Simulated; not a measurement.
# Cu4Nd2, r2SCAN: a self-consistent calculation at fixed positions

Program: an electronic-structure code (development build), plane waves with its own PAW datasets. The cell is strained, with displaced atoms. It was generated, and needn't be a real material.

## Input

Lengths are in Å, energies in eV and positions fractional. Keys for the starting density, mixing and convergence are left out.

```yaml
crystal:
  lattice:
    - [-2.267115, 3.56749, 3.661833]
    - [4.228062, -0.118619, -0.068486]
    - [2.076845, 3.496709, -3.707177]
  atoms:
    - { symbol: Cu, position: [0.210903, 0.168703, 0.876805] }
    - { symbol: Cu, position: [0.602111, 0.166444, 0.286802] }
    - { symbol: Cu, position: [0.796882, 0.829551, 0.105659] }
    - { symbol: Cu, position: [0.378617, 0.814795, 0.711689] }
    - { symbol: Nd, position: [0.797314, 0.531112, 0.723064] }
    - { symbol: Nd, position: [0.202112, 0.462155, 0.295739] }
kpoints:
  mp_grid: { grid: [4, 5, 4], shift: [0.0, 0.5, 0.0] }
magnetization:
  spin_polarized: false
scf:
  occupations: { method: fermi_dirac }
  lower_state_search: standard
hamiltonian:
  pseudopotentials: { kind: paw }
  xc: r2scan
basis:
  ecutwfc: 500
```

## Result

- Free energy: -41210.7111 eV per cell, -6868.4519 eV per atom (its zero depends on the PAW datasets)
- Energy extrapolated to zero smearing: -41210.3525 eV per cell
- Valence electrons: 104
- k-points at the start of the run: 42
- Spin: not polarised

Electrons near each atom are the smooth valence density's integral over a sphere (radii in Å: Cu 1.40, Nd 1.40). The spheres may overlap, only waves up to 11 Å⁻¹ are summed, and the values aren't ionic charges.

| Atom | Electrons |
|---|---|
| Cu 1 | 18.76 |
| Cu 2 | 18.69 |
| Cu 3 | 18.70 |
| Cu 4 | 18.74 |
| Nd 5 | 11.58 |
| Nd 6 | 11.58 |

Long-wave Fourier components of the smooth valence density, as its integral over the cell times exp(-iG·r), in electrons:

| h k l | d, Å | Re | Im |
|---|---|---|---|
| 0 0 1 | 5.109 | 13.1 | 1.67 |
| 1 0 0 | 5.036 | -10.9 | -1.80 |
| 1 -1 0 | 3.714 | 0.28 | -0.95 |
| 1 -1 -1 | 3.707 | 21.6 | -2.25 |
| 1 0 -1 | 3.649 | -13.8 | 1.16 |
| 0 1 0 | 3.604 | 13.7 | 0.59 |
| 0 1 1 | 3.538 | -0.84 | -0.17 |
| 1 0 1 | 3.528 | 35.6 | 3.36 |
| 2 -1 -1 | 2.631 | -21.5 | 1.73 |
| 2 -1 0 | 2.610 | 36.9 | 1.38 |
| 1 -1 1 | 2.592 | 30.0 | -0.25 |
| 1 -1 -2 | 2.585 | 19.9 | 0.79 |
| 0 1 -1 | 2.576 | 19.3 | 1.77 |
| 0 0 2 | 2.554 | -29.7 | 1.26 |

This state isn't known to be the ground state.
